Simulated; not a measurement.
# Ni4Ho12, PBE: a self-consistent calculation at fixed positions

Program: an electronic-structure code (development build), plane waves with its own PAW datasets. The cell is a known structure type with other elements put in, then strained and with its atoms displaced. It was generated, and needn't be a real material.

## Input

Lengths are in Å, energies in eV and positions fractional. Keys for the starting density, mixing and convergence are left out.

```yaml
crystal:
  lattice:
    - [6.826465, -0.097418, 0.094851]
    - [-0.130824, 9.318249, -0.115281]
    - [0.08516, -0.077073, 6.078589]
  atoms:
    - { symbol: Ni, position: [0.409146, 0.257667, 0.941033] }
    - { symbol: Ni, position: [0.096044, 0.745495, 0.422817] }
    - { symbol: Ni, position: [0.861806, 0.237584, 0.572932] }
    - { symbol: Ni, position: [0.615824, 0.737675, 0.049433] }
    - { symbol: Ho, position: [0.128621, 0.083235, 0.638582] }
    - { symbol: Ho, position: [0.323722, 0.954479, 0.167532] }
    - { symbol: Ho, position: [0.665168, 0.433258, 0.789814] }
    - { symbol: Ho, position: [0.836971, 0.567556, 0.327581] }
    - { symbol: Ho, position: [0.835306, 0.936101, 0.337974] }
    - { symbol: Ho, position: [0.672454, 0.057002, 0.822503] }
    - { symbol: Ho, position: [0.3055, 0.564285, 0.122246] }
    - { symbol: Ho, position: [0.182282, 0.462597, 0.650343] }
    - { symbol: Ho, position: [0.062778, 0.257588, 0.12998] }
    - { symbol: Ho, position: [0.444809, 0.75092, 0.630512] }
    - { symbol: Ho, position: [0.532321, 0.290892, 0.362311] }
    - { symbol: Ho, position: [0.956125, 0.773794, 0.857009] }
kpoints:
  mp_grid: { grid: [3, 2, 3], shift: [0.5, 0.5, 0.5] }
magnetization:
  spin_polarized: false
scf:
  occupations: { method: fermi_dirac }
  lower_state_search: "off"
hamiltonian:
  pseudopotentials: { kind: paw }
  xc: pbe
basis:
  ecutwfc: 420
```

## Result

- Free energy: -159164.7327 eV per cell, -9947.7958 eV per atom (its zero depends on the PAW datasets)
- Energy extrapolated to zero smearing: -159160.8495 eV per cell
- Valence electrons: 324
- k-points at the start of the run: 9
- Spin: not polarised

Electrons near each atom are the smooth valence density's integral over a sphere (radii in Å: Ni 1.38, Ho 1.40). The spheres may overlap, only waves up to 11 Å⁻¹ are summed, and the values aren't ionic charges.

| Atom | Electrons |
|---|---|
| Ni 1 | 17.72 |
| Ni 2 | 17.78 |
| Ni 3 | 17.83 |
| Ni 4 | 17.62 |
| Ho 5 | 19.15 |
| Ho 6 | 18.98 |
| Ho 7 | 19.16 |
| Ho 8 | 19.12 |
| Ho 9 | 19.10 |
| Ho 10 | 19.11 |
| Ho 11 | 19.10 |
| Ho 12 | 19.06 |
| Ho 13 | 19.04 |
| Ho 14 | 19.01 |
| Ho 15 | 19.07 |
| Ho 16 | 19.07 |

Long-wave Fourier components of the smooth valence density, as its integral over the cell times exp(-iG·r), in electrons:

| h k l | d, Å | Re | Im |
|---|---|---|---|
| 0 1 0 | 9.313 | -4.94 | 0.22 |
| 1 0 0 | 6.822 | 4.35 | 0.53 |
| 0 0 1 | 6.075 | -4.68 | 3.67 |
| 1 -1 0 | 5.578 | 9.93 | 0.00 |
| 1 1 0 | 5.432 | 10.5 | 13.4 |
| 0 1 -1 | 5.146 | -16.9 | 1.31 |
| 0 1 1 | 5.032 | 17.7 | 3.31 |
| 0 2 0 | 4.657 | -31.3 | 1.70 |
| 1 0 1 | 4.600 | -45.6 | -12.8 |
| 1 0 -1 | 4.477 | -26.3 | -1.13 |
| 1 -1 1 | 4.187 | 10.8 | 0.54 |
| 1 1 1 | 4.065 | -35.1 | 16.4 |
| 1 -1 -1 | 4.035 | 34.9 | 6.85 |
| 1 1 -1 | 4.035 | -28.4 | -11.9 |

This state isn't known to be the ground state.
